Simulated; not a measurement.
# F12Tb4, PBE: a self-consistent calculation at fixed positions

Program: an electronic-structure code (development build), plane waves with its own PAW datasets. The cell matches entry 1530594 of the Crystallography Open Database, at 1.011 times its volume per atom.

## Input

Lengths are in Å, energies in eV and positions fractional. Keys for the starting density, mixing and convergence are left out.

```yaml
crystal:
  lattice:
    - [6.53748, 0.0, 0.0]
    - [0.0, 6.975119, 0.0]
    - [0.0, 0.0, 4.400478]
  atoms:
    - { symbol: F, position: [0.522, 0.25, 0.584] }
    - { symbol: F, position: [0.978, 0.75, 0.084] }
    - { symbol: F, position: [0.022, 0.25, 0.916] }
    - { symbol: F, position: [0.478, 0.75, 0.416] }
    - { symbol: Tb, position: [0.368, 0.25, 0.061] }
    - { symbol: Tb, position: [0.132, 0.75, 0.561] }
    - { symbol: Tb, position: [0.868, 0.25, 0.439] }
    - { symbol: Tb, position: [0.632, 0.75, 0.939] }
    - { symbol: F, position: [0.165, 0.066, 0.384] }
    - { symbol: F, position: [0.335, 0.934, 0.884] }
    - { symbol: F, position: [0.665, 0.434, 0.116] }
    - { symbol: F, position: [0.835, 0.566, 0.616] }
    - { symbol: F, position: [0.835, 0.934, 0.616] }
    - { symbol: F, position: [0.665, 0.066, 0.116] }
    - { symbol: F, position: [0.335, 0.566, 0.884] }
    - { symbol: F, position: [0.165, 0.434, 0.384] }
kpoints:
  mp_grid: { grid: [3, 3, 4], shift: [0.0, 0.0, 0.0] }
magnetization:
  spin_polarized: false
scf:
  occupations: { method: fermi_dirac }
  lower_state_search: "off"
hamiltonian:
  pseudopotentials: { kind: paw }
  xc: pbe
basis:
  ecutwfc: 420
```

## Result

- Free energy: -49481.8177 eV per cell, -3092.6136 eV per atom (its zero depends on the PAW datasets)
- Energy extrapolated to zero smearing: -49480.1591 eV per cell
- Valence electrons: 160
- k-points at the start of the run: 12
- Spin: not polarised

Electrons near each atom are the smooth valence density's integral over a sphere (radii in Å: F 0.96, Tb 1.40). The spheres may overlap, only waves up to 11 Å⁻¹ are summed, and the values aren't ionic charges.

| Atom | Electrons |
|---|---|
| F 1 | 6.72 |
| F 2 | 6.72 |
| F 3 | 6.72 |
| F 4 | 6.72 |
| Tb 5 | 16.70 |
| Tb 6 | 16.70 |
| Tb 7 | 16.70 |
| Tb 8 | 16.70 |
| F 9 | 6.74 |
| F 10 | 6.74 |
| F 11 | 6.74 |
| F 12 | 6.74 |
| F 13 | 6.74 |
| F 14 | 6.74 |
| F 15 | 6.74 |
| F 16 | 6.74 |

Long-wave Fourier components of the smooth valence density, as its integral over the cell times exp(-iG·r), in electrons:

| h k l | d, Å | Re | Im |
|---|---|---|---|
| 0 1 1 | 3.722 | -20.6 | 0.00 |
| 0 1 -1 | 3.722 | 20.6 | 0.00 |
| 1 0 1 | 3.651 | -30.5 | 0.00 |
| 1 0 -1 | 3.651 | -30.5 | 0.00 |
| 0 2 0 | 3.488 | -42.7 | 0.00 |
| 2 0 0 | 3.269 | -4.22 | 0.00 |
| 1 1 1 | 3.234 | -24.2 | 0.00 |
| 1 1 -1 | 3.234 | -24.2 | 0.00 |
| 1 -1 1 | 3.234 | 24.2 | 0.00 |
| 1 -1 -1 | 3.234 | 24.2 | 0.00 |
| 2 1 0 | 2.960 | 24.0 | 0.00 |
| 2 -1 0 | 2.960 | -24.0 | 0.00 |
| 2 0 1 | 2.624 | -5.58 | 0.00 |
| 2 0 -1 | 2.624 | 5.58 | 0.00 |

This state isn't known to be the ground state.
